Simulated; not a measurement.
# Ge4Er4Ca4, PBE: a self-consistent calculation at fixed positions

Program: an electronic-structure code (development build), plane waves with its own PAW datasets. The cell is a known structure type with other elements put in, then strained and with its atoms displaced. It was generated, and needn't be a real material.

## Input

Lengths are in Å, energies in eV and positions fractional. Keys for the starting density, mixing and convergence are left out.

```yaml
crystal:
  lattice:
    - [7.906573, -0.003793, 0.049351]
    - [-0.002313, 4.857612, 0.009967]
    - [0.055815, 0.018486, 8.667191]
  atoms:
    - { symbol: Ge, position: [0.266066, 0.243978, 0.396896] }
    - { symbol: Ge, position: [0.242118, 0.744529, 0.896976] }
    - { symbol: Ge, position: [0.769176, 0.251295, 0.107394] }
    - { symbol: Ge, position: [0.739758, 0.753992, 0.607082] }
    - { symbol: Er, position: [0.015826, 0.255485, 0.677598] }
    - { symbol: Er, position: [0.476712, 0.748803, 0.174482] }
    - { symbol: Er, position: [0.528528, 0.24414, 0.826224] }
    - { symbol: Er, position: [0.981448, 0.751295, 0.321612] }
    - { symbol: Ca, position: [0.153423, 0.262779, 0.071392] }
    - { symbol: Ca, position: [0.350075, 0.763402, 0.573726] }
    - { symbol: Ca, position: [0.648773, 0.243062, 0.42236] }
    - { symbol: Ca, position: [0.854091, 0.741028, 0.922159] }
kpoints:
  mp_grid: { grid: [3, 4, 2], shift: [0.5, 0.0, 0.0] }
magnetization:
  spin_polarized: false
scf:
  occupations: { method: fermi_dirac }
  lower_state_search: "off"
hamiltonian:
  pseudopotentials: { kind: paw }
  xc: pbe
basis:
  ecutwfc: 420
```

## Result

- Free energy: -72798.7847 eV per cell, -6066.5654 eV per atom (its zero depends on the PAW datasets)
- Energy extrapolated to zero smearing: -72797.6174 eV per cell
- Valence electrons: 184
- k-points at the start of the run: 14
- Spin: not polarised

Electrons near each atom are the smooth valence density's integral over a sphere (radii in Å: Ge 1.40, Er 1.40, Ca 1.40). The spheres may overlap, only waves up to 11 Å⁻¹ are summed, and the values aren't ionic charges.

| Atom | Electrons |
|---|---|
| Ge 1 | 12.93 |
| Ge 2 | 12.95 |
| Ge 3 | 12.93 |
| Ge 4 | 12.93 |
| Er 5 | 19.92 |
| Er 6 | 19.93 |
| Er 7 | 19.92 |
| Er 8 | 19.91 |
| Ca 9 | 8.54 |
| Ca 10 | 8.52 |
| Ca 11 | 8.52 |
| Ca 12 | 8.53 |

Long-wave Fourier components of the smooth valence density, as its integral over the cell times exp(-iG·r), in electrons:

| h k l | d, Å | Re | Im |
|---|---|---|---|
| 0 0 1 | 8.667 | 0.94 | 0.02 |
| 1 0 0 | 7.906 | 0.34 | 0.68 |
| 1 0 1 | 5.878 | -15.2 | 0.09 |
| 1 0 -1 | 5.804 | -11.7 | -0.42 |
| 0 1 0 | 4.858 | 0.23 | 0.01 |
| 0 0 2 | 4.333 | -13.5 | 0.24 |
| 0 1 1 | 4.245 | 18.6 | 0.13 |
| 0 1 -1 | 4.230 | -23.1 | 0.26 |
| 1 -1 0 | 4.141 | -3.98 | 0.47 |
| 1 1 0 | 4.137 | -0.29 | 0.09 |
| 2 0 0 | 3.953 | 12.3 | 2.07 |
| 1 0 2 | 3.820 | 16.6 | -3.36 |
| 1 0 -2 | 3.780 | -19.3 | -1.27 |
| 1 1 1 | 3.748 | 19.9 | -1.20 |

This state isn't known to be the ground state.
